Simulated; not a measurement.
# Au2AgZnTe8, PBE: a self-consistent calculation at fixed positions

Program: an electronic-structure code (development build), plane waves with its own PAW datasets. The cell is a crystal's, with a point defect. It was generated, and needn't be a real material.

## Input

Lengths are in Å, energies in eV and positions fractional. Keys for the starting density, mixing and convergence are left out.

```yaml
crystal:
  lattice:
    - [-3.153001, -0.07273, 8.450479]
    - [-0.06275, 4.538182, -0.062658]
    - [-9.029344, 0.125221, 0.052247]
  atoms:
    - { symbol: Au, position: [0.005716, 0.053205, 0.992412] }
    - { symbol: Au, position: [0.496857, 0.016302, 0.497061] }
    - { symbol: Ag, position: [0.243117, 0.487341, 0.253682] }
    - { symbol: Zn, position: [0.763354, 0.531781, 0.752975] }
    - { symbol: Te, position: [0.999561, 0.012987, 0.715188] }
    - { symbol: Te, position: [0.502693, 0.016066, 0.790518] }
    - { symbol: Te, position: [0.993238, 0.951356, 0.303293] }
    - { symbol: Te, position: [0.510958, 0.971202, 0.198287] }
    - { symbol: Te, position: [0.221263, 0.415077, 0.954267] }
    - { symbol: Te, position: [0.232795, 0.439429, 0.58085] }
    - { symbol: Te, position: [0.783222, 0.580059, 0.018127] }
    - { symbol: Te, position: [0.736055, 0.608406, 0.448094] }
kpoints:
  mp_grid: { grid: [2, 4, 2], shift: [0.0, 0.0, 0.5] }
magnetization:
  spin_polarized: false
scf:
  occupations: { method: fermi_dirac }
  lower_state_search: "off"
hamiltonian:
  pseudopotentials: { kind: paw }
  xc: pbe
basis:
  ecutwfc: 420
```

## Result

- Free energy: -93047.2754 eV per cell, -7753.9396 eV per atom (its zero depends on the PAW datasets)
- Energy extrapolated to zero smearing: -93047.1897 eV per cell
- Valence electrons: 197
- k-points at the start of the run: 8
- Spin: not polarised

Electrons near each atom are the smooth valence density's integral over a sphere (radii in Å: Au 1.40, Ag 1.40, Zn 1.40, Te 1.40). The spheres may overlap, only waves up to 11 Å⁻¹ are summed, and the values aren't ionic charges.

| Atom | Electrons |
|---|---|
| Au 1 | 18.04 |
| Au 2 | 17.83 |
| Ag 3 | 17.94 |
| Zn 4 | 11.10 |
| Te 5 | 14.13 |
| Te 6 | 14.01 |
| Te 7 | 14.07 |
| Te 8 | 14.00 |
| Te 9 | 14.11 |
| Te 10 | 14.01 |
| Te 11 | 14.06 |
| Te 12 | 14.04 |

Long-wave Fourier components of the smooth valence density, as its integral over the cell times exp(-iG·r), in electrons:

| h k l | d, Å | Re | Im |
|---|---|---|---|
| 0 0 1 | 8.437 | 2.09 | -0.42 |
| 1 0 0 | 8.430 | 7.65 | -5.79 |
| 1 0 1 | 7.428 | 13.7 | 2.83 |
| 1 0 -1 | 5.122 | 32.0 | -2.86 |
| 0 1 0 | 4.536 | 9.93 | 0.65 |
| 1 0 2 | 4.460 | -5.57 | 12.0 |
| 2 0 1 | 4.457 | -0.66 | 5.42 |
| 0 0 2 | 4.219 | 1.52 | 4.86 |
| 2 0 0 | 4.215 | 6.53 | -5.10 |
| 0 1 1 | 4.056 | 9.21 | -3.89 |
| 1 -1 0 | 4.041 | 19.4 | 10.4 |
| 1 1 0 | 3.949 | -32.5 | 5.31 |
| 0 1 -1 | 3.937 | -12.8 | -9.89 |
| 1 1 1 | 3.883 | 25.6 | -9.10 |

This state isn't known to be the ground state.
